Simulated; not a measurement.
# Pb3Tb, PBE: a self-consistent calculation at fixed positions

Program: an electronic-structure code (development build), plane waves with its own PAW datasets. The cell is disordered. It was generated, and needn't be a real material.

## Input

Lengths are in Å, energies in eV and positions fractional. Keys for the starting density, mixing and convergence are left out.

```yaml
crystal:
  lattice:
    - [5.500715, -0.005691, 0.322011]
    - [-0.068472, 4.227022, -0.081651]
    - [1.785845, 0.289283, 5.53984]
  atoms:
    - { symbol: Pb, position: [0.302505, 0.170208, 0.411259] }
    - { symbol: Pb, position: [0.670351, 0.115907, 0.607583] }
    - { symbol: Pb, position: [0.95423, 0.622351, 0.683655] }
    - { symbol: Tb, position: [0.070271, 0.078864, 0.025072] }
kpoints:
  mp_grid: { grid: [4, 4, 4], shift: [0.5, 0.0, 0.5] }
magnetization:
  spin_polarized: false
scf:
  occupations: { method: fermi_dirac }
  lower_state_search: "off"
hamiltonian:
  pseudopotentials: { kind: paw }
  xc: pbe
basis:
  ecutwfc: 420
```

## Result

- Free energy: -45656.1506 eV per cell, -11414.0377 eV per atom (its zero depends on the PAW datasets)
- Energy extrapolated to zero smearing: -45655.7062 eV per cell
- Valence electrons: 61
- k-points at the start of the run: 32
- Spin: not polarised

Electrons near each atom are the smooth valence density's integral over a sphere (radii in Å: Pb 1.40, Tb 1.40). The spheres may overlap, only waves up to 11 Å⁻¹ are summed, and the values aren't ionic charges.

| Atom | Electrons |
|---|---|
| Pb 1 | 12.26 |
| Pb 2 | 12.30 |
| Pb 3 | 12.32 |
| Tb 4 | 16.89 |

Long-wave Fourier components of the smooth valence density, as its integral over the cell times exp(-iG·r), in electrons:

| h k l | d, Å | Re | Im |
|---|---|---|---|
| 0 0 1 | 5.430 | -7.29 | 8.93 |
| 1 0 0 | 5.135 | 15.7 | -4.28 |
| 1 0 1 | 4.670 | 1.31 | -0.51 |
| 0 1 0 | 4.225 | 17.7 | -15.3 |
| 0 1 1 | 3.393 | -1.62 | -3.21 |
| 1 -1 0 | 3.312 | 6.25 | -9.91 |
| 0 1 -1 | 3.279 | 11.6 | 7.54 |
| 1 1 0 | 3.216 | -6.00 | 0.25 |
| 1 0 -1 | 3.198 | 24.2 | -9.40 |
| 1 1 1 | 3.138 | 4.59 | -18.2 |
| 1 -1 1 | 3.128 | 16.4 | -6.65 |
| 1 0 2 | 2.867 | 15.4 | -14.2 |
| 2 0 1 | 2.735 | 13.1 | -4.20 |
| 0 0 2 | 2.715 | 10.0 | -8.68 |

This state isn't known to be the ground state.
